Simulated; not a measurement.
# H4PtLa2, PBE: a self-consistent calculation at fixed positions

Program: an electronic-structure code (development build), plane waves with its own PAW datasets. The cell is a known structure type with other elements put in, then strained and with its atoms displaced. It was generated, and needn't be a real material.

## Input

Lengths are in Å, energies in eV and positions fractional. Keys for the starting density, mixing and convergence are left out.

```yaml
crystal:
  lattice:
    - [-2.92255, 2.894832, 3.709449]
    - [2.918413, -2.914759, 3.721686]
    - [2.88999, 2.882199, -3.724892]
  atoms:
    - { symbol: H, position: [0.210714, 0.218845, 0.428822] }
    - { symbol: H, position: [0.222005, 0.786941, 0.993137] }
    - { symbol: H, position: [0.78556, 0.776867, 0.564337] }
    - { symbol: H, position: [0.783629, 0.215008, 0.994926] }
    - { symbol: Pt, position: [0.996513, 0.003193, 0.00853] }
    - { symbol: La, position: [0.74161, 0.250817, 0.505037] }
    - { symbol: La, position: [0.243492, 0.770239, 0.497444] }
kpoints:
  mp_grid: { grid: [4, 4, 5], shift: [0.0, 0.5, 0.5] }
magnetization:
  spin_polarized: false
scf:
  occupations: { method: fermi_dirac }
  lower_state_search: "off"
hamiltonian:
  pseudopotentials: { kind: paw }
  xc: pbe
basis:
  ecutwfc: 420
```

## Result

- Free energy: -25089.5921 eV per cell, -3584.2274 eV per atom (its zero depends on the PAW datasets)
- Energy extrapolated to zero smearing: -25089.5063 eV per cell
- Valence electrons: 44
- k-points at the start of the run: 40
- Spin: not polarised

Electrons near each atom are the smooth valence density's integral over a sphere (radii in Å: H 0.66, Pt 1.40, La 1.40). The spheres may overlap, only waves up to 11 Å⁻¹ are summed, and the values aren't ionic charges.

| Atom | Electrons |
|---|---|
| H 1 | 0.67 |
| H 2 | 0.63 |
| H 3 | 0.63 |
| H 4 | 0.65 |
| Pt 5 | 17.13 |
| La 6 | 8.14 |
| La 7 | 8.14 |

Long-wave Fourier components of the smooth valence density, as its integral over the cell times exp(-iG·r), in electrons:

| h k l | d, Å | Re | Im |
|---|---|---|---|
| 1 0 -1 | 4.579 | 15.3 | 1.10 |
| 0 1 0 | 4.574 | 15.8 | -0.33 |
| 0 1 -1 | 4.573 | 13.9 | 0.54 |
| 1 0 0 | 4.549 | 14.9 | 0.32 |
| 1 -1 0 | 4.119 | 1.86 | -0.78 |
| 0 0 1 | 4.073 | 1.84 | -0.62 |
| 1 1 -1 | 3.716 | 5.11 | 0.74 |
| 1 -1 -1 | 2.904 | 15.6 | 2.04 |
| 1 -1 1 | 2.888 | 15.6 | 0.60 |
| 0 2 -1 | 2.763 | 16.7 | -0.62 |
| 2 0 -1 | 2.755 | 16.7 | 1.73 |
| 1 1 -2 | 2.751 | 16.6 | 0.94 |
| 1 1 0 | 2.739 | 16.6 | -0.18 |
| 1 -2 0 | 2.461 | 7.42 | 0.42 |

This state isn't known to be the ground state.
